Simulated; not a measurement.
# Li4Zn2Ga2S8, PBE: a self-consistent calculation at fixed positions

Program: an electronic-structure code (development build), plane waves with its own PAW datasets. The cell is a known structure type with other elements put in, at an estimated volume. It was generated, and needn't be a real material.

## Input

Lengths are in Å, energies in eV and positions fractional. Keys for the starting density, mixing and convergence are left out.

```yaml
crystal:
  lattice:
    - [6.393256, 0.0, 0.0]
    - [0.0, 6.723688, 0.0]
    - [-0.006943, 0.0, 7.960392]
  atoms:
    - { symbol: Li, position: [0.375, 0.159, 0.358] }
    - { symbol: Li, position: [0.875, 0.841, 0.858] }
    - { symbol: Li, position: [0.371, 0.6693, 0.092] }
    - { symbol: Li, position: [0.871, 0.3307, 0.592] }
    - { symbol: Zn, position: [0.36664, 0.67509, 0.61002] }
    - { symbol: Zn, position: [0.86664, 0.32491, 0.11002] }
    - { symbol: Ga, position: [0.86643, 0.82667, 0.35889] }
    - { symbol: Ga, position: [0.36643, 0.17333, 0.85889] }
    - { symbol: S, position: [0.48956, 0.8181, 0.36109] }
    - { symbol: S, position: [0.98956, 0.1819, 0.86109] }
    - { symbol: S, position: [0.48933, 0.343, 0.61073] }
    - { symbol: S, position: [0.98933, 0.657, 0.11073] }
    - { symbol: S, position: [0.48955, 0.83501, 0.8544] }
    - { symbol: S, position: [0.98955, 0.16499, 0.3544] }
    - { symbol: S, position: [0.997, 0.67102, 0.60871] }
    - { symbol: S, position: [0.497, 0.32898, 0.10871] }
kpoints:
  mp_grid: { grid: [3, 3, 3], shift: [0.0, 0.0, 0.5] }
magnetization:
  spin_polarized: false
scf:
  occupations: { method: fermi_dirac, width: 0.0114 }
  lower_state_search: "off"
hamiltonian:
  pseudopotentials: { kind: paw }
  xc: pbe
basis:
  ecutwfc: 420
```

## Result

- Free energy: -22252.2936 eV per cell, -1390.7684 eV per atom (its zero depends on the PAW datasets)
- Energy extrapolated to zero smearing: -22252.2921 eV per cell
- Valence electrons: 110
- k-points at the start of the run: 10
- Spin: not polarised

Electrons near each atom are the smooth valence density's integral over a sphere (radii in Å: Li 1.40, Zn 1.40, Ga 1.40, S 1.32). The spheres may overlap, only waves up to 11 Å⁻¹ are summed, and the values aren't ionic charges.

| Atom | Electrons |
|---|---|
| Li 1 | 2.84 |
| Li 2 | 2.84 |
| Li 3 | 2.90 |
| Li 4 | 2.90 |
| Zn 5 | 11.36 |
| Zn 6 | 11.36 |
| Ga 7 | 11.94 |
| Ga 8 | 11.94 |
| S 9 | 5.29 |
| S 10 | 5.29 |
| S 11 | 5.27 |
| S 12 | 5.27 |
| S 13 | 5.30 |
| S 14 | 5.30 |
| S 15 | 5.29 |
| S 16 | 5.29 |

Long-wave Fourier components of the smooth valence density, as its integral over the cell times exp(-iG·r), in electrons:

| h k l | d, Å | Re | Im |
|---|---|---|---|
| 0 1 0 | 6.724 | 0.21 | 0.00 |
| 0 1 1 | 5.137 | 2.60 | -21.5 |
| 0 1 -1 | 5.137 | -2.60 | -21.5 |
| 1 0 -1 | 4.987 | -17.3 | 17.0 |
| 1 0 1 | 4.982 | 19.0 | -15.1 |
| 1 1 0 | 4.633 | -0.36 | 0.25 |
| 1 -1 0 | 4.633 | 0.36 | -0.25 |
| 1 1 -1 | 4.005 | -7.77 | -6.40 |
| 1 -1 -1 | 4.005 | -7.77 | -6.40 |
| 1 1 1 | 4.003 | -6.08 | -8.32 |
| 1 -1 1 | 4.003 | -6.08 | -8.32 |
| 0 0 2 | 3.980 | -0.09 | 1.40 |
| 0 1 2 | 3.425 | -7.11 | 32.9 |
| 0 1 -2 | 3.425 | -7.11 | -32.9 |

This state isn't known to be the ground state.
